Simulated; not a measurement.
# S6C2, r2SCAN: a self-consistent calculation at fixed positions

Program: an electronic-structure code (development build), plane waves with its own PAW datasets. The cell is a known structure type with other elements put in, at an estimated volume. It was generated, and needn't be a real material.

## Input

Lengths are in Å, energies in eV and positions fractional. Keys for the starting density, mixing and convergence are left out.

```yaml
crystal:
  lattice:
    - [5.457822, 0.0, 0.0]
    - [-2.728911, 4.72662, 0.0]
    - [-2.728911, 1.57554, 5.162538]
  atoms:
    - { symbol: S, position: [0.5833, 0.75, 0.75] }
    - { symbol: S, position: [0.25, 0.0833, 0.75] }
    - { symbol: S, position: [0.9167, 0.4167, 0.75] }
    - { symbol: S, position: [0.4167, 0.25, 0.25] }
    - { symbol: S, position: [0.75, 0.9167, 0.25] }
    - { symbol: S, position: [0.0833, 0.5833, 0.25] }
    - { symbol: C, position: [0.0, 0.0, 0.0] }
    - { symbol: C, position: [0.5, 0.5, 0.5] }
kpoints:
  mp_grid: { grid: [4, 4, 4], shift: [0.0, 0.0, 0.0] }
magnetization:
  spin_polarized: false
scf:
  occupations: { method: methfessel_paxton, width: 0.1251 }
  lower_state_search: "off"
hamiltonian:
  pseudopotentials: { kind: paw }
  xc: r2scan
basis:
  ecutwfc: 500
```

## Result

- Free energy: -5923.5001 eV per cell, -740.4375 eV per atom (its zero depends on the PAW datasets)
- Energy extrapolated to zero smearing: -5923.4987 eV per cell
- Valence electrons: 44
- k-points at the start of the run: 13
- Spin: not polarised

Electrons near each atom are the smooth valence density's integral over a sphere (radii in Å: S 1.32, C 1.06). The spheres may overlap, only waves up to 11 Å⁻¹ are summed, and the values aren't ionic charges.

| Atom | Electrons |
|---|---|
| S 1 | 4.98 |
| S 2 | 4.98 |
| S 3 | 4.98 |
| S 4 | 4.98 |
| S 5 | 4.98 |
| S 6 | 4.98 |
| C 7 | 3.31 |
| C 8 | 3.31 |

Long-wave Fourier components of the smooth valence density, as its integral over the cell times exp(-iG·r), in electrons:

| h k l | d, Å | Re | Im |
|---|---|---|---|
| 0 1 1 | 4.035 | 5.48 | 0.00 |
| 1 0 -1 | 4.035 | 5.48 | 0.00 |
| 1 -1 0 | 4.035 | 5.48 | 0.00 |
| 0 1 -1 | 2.995 | 4.20 | 0.00 |
| 1 0 1 | 2.995 | 4.20 | 0.00 |
| 1 -1 -2 | 2.995 | 4.20 | 0.00 |
| 1 1 0 | 2.729 | -2.36 | 0.00 |
| 1 -2 -1 | 2.729 | -2.36 | 0.00 |
| 2 -1 -1 | 2.729 | -2.36 | 0.00 |
| 0 0 2 | 2.581 | -7.38 | 0.00 |
| 1 1 1 | 2.413 | 7.99 | 0.00 |
| 1 1 -1 | 2.413 | -7.99 | 0.00 |
| 1 -2 0 | 2.413 | 7.99 | 0.00 |
| 1 -2 -2 | 2.413 | -7.99 | 0.00 |

This state isn't known to be the ground state.
